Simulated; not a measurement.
# PdMn3N, PBE +U: a self-consistent calculation at fixed positions

Program: an electronic-structure code (development build), plane waves with its own PAW datasets. The cell matches entry 1009045 of the Crystallography Open Database, at 0.997 times its volume per atom.

## Input

Lengths are in Å, energies in eV and positions fractional. Keys for the starting density, mixing and convergence are left out.

```yaml
crystal:
  lattice:
    - [3.974752, 0.0, 0.0]
    - [0.0, 3.974752, 0.0]
    - [0.0, 0.0, 3.974752]
  atoms:
    - { symbol: Pd, position: [0.0, 0.0, 0.0], spin: 1.0 }
    - { symbol: Mn, position: [0.0, 0.5, 0.5], spin: 4.5 }
    - { symbol: Mn, position: [0.5, 0.0, 0.5], spin: 4.5 }
    - { symbol: Mn, position: [0.5, 0.5, 0.0], spin: 4.5 }
    - { symbol: "N", position: [0.5, 0.5, 0.5] }
kpoints:
  mp_grid: { grid: [5, 5, 5], shift: [0.5, 0.5, 0.5] }
magnetization:
  spin_polarized: true
scf:
  occupations: { method: gaussian, width: 0.086 }
hamiltonian:
  pseudopotentials: { kind: paw }
  xc: pbe
  hubbard:
    projectors: all-electron-ortho-atomic
    sites:
      - { species: Mn, l: d, u_eff: 6.82 }
      - { species: Pd, l: d, u_eff: 3.99 }
    double_counting: amf
basis:
  ecutwfc: 420
```

## Result

- Free energy: -19065.5264 eV per cell, -3813.1053 eV per atom (its zero depends on the PAW datasets)
- Energy extrapolated to zero smearing: -19065.5254 eV per cell
- Valence electrons: 68
- k-points at the start of the run: 63 (the crystal's symmetry wasn't imposed)
- Spin: collinear
- Total spin moment of the cell: about 0.2 μB

Electrons near each atom are the smooth valence density's integral over a sphere (radii in Å: Pd 1.40, Mn 1.40, N 1.02). The spheres may overlap, only waves up to 11 Å⁻¹ are summed, and the values aren't ionic charges. The spin moments are the program's own, from other spheres that don't overlap.

| Atom | Electrons | Spin moment, μB |
|---|---|---|
| Pd 1 | 17.41 | -0.02 |
| Mn 2 | 14.67 | -0.14 |
| Mn 3 | 14.78 | 0.26 |
| Mn 4 | 14.66 | -0.21 |
| N 5 | 5.16 | 0.11 |

Long-wave Fourier components of the smooth valence density, as its integral over the cell times exp(-iG·r), in electrons:

| h k l | d, Å | Re | Im |
|---|---|---|---|
| 0 0 1 | 3.975 | -2.01 | 0.00 |
| 0 1 0 | 3.975 | -1.81 | 0.00 |
| 1 0 0 | 3.975 | -1.99 | 0.00 |
| 0 1 1 | 2.811 | 4.23 | 0.00 |
| 0 1 -1 | 2.811 | 4.32 | 0.00 |
| 1 0 1 | 2.811 | 4.40 | 0.00 |
| 1 0 -1 | 2.811 | 4.36 | 0.00 |
| 1 1 0 | 2.811 | 4.26 | 0.00 |
| 1 -1 0 | 2.811 | 4.25 | 0.00 |
| 1 1 1 | 2.295 | 31.9 | 0.00 |
| 1 1 -1 | 2.295 | 31.9 | 0.00 |
| 1 -1 1 | 2.295 | 31.9 | 0.00 |
| 1 -1 -1 | 2.295 | 32.0 | 0.00 |
| 0 0 2 | 1.987 | 31.8 | 0.00 |

A later search on this cell and these settings reached a state 6.1 meV per atom lower, so the state above isn't the ground state.
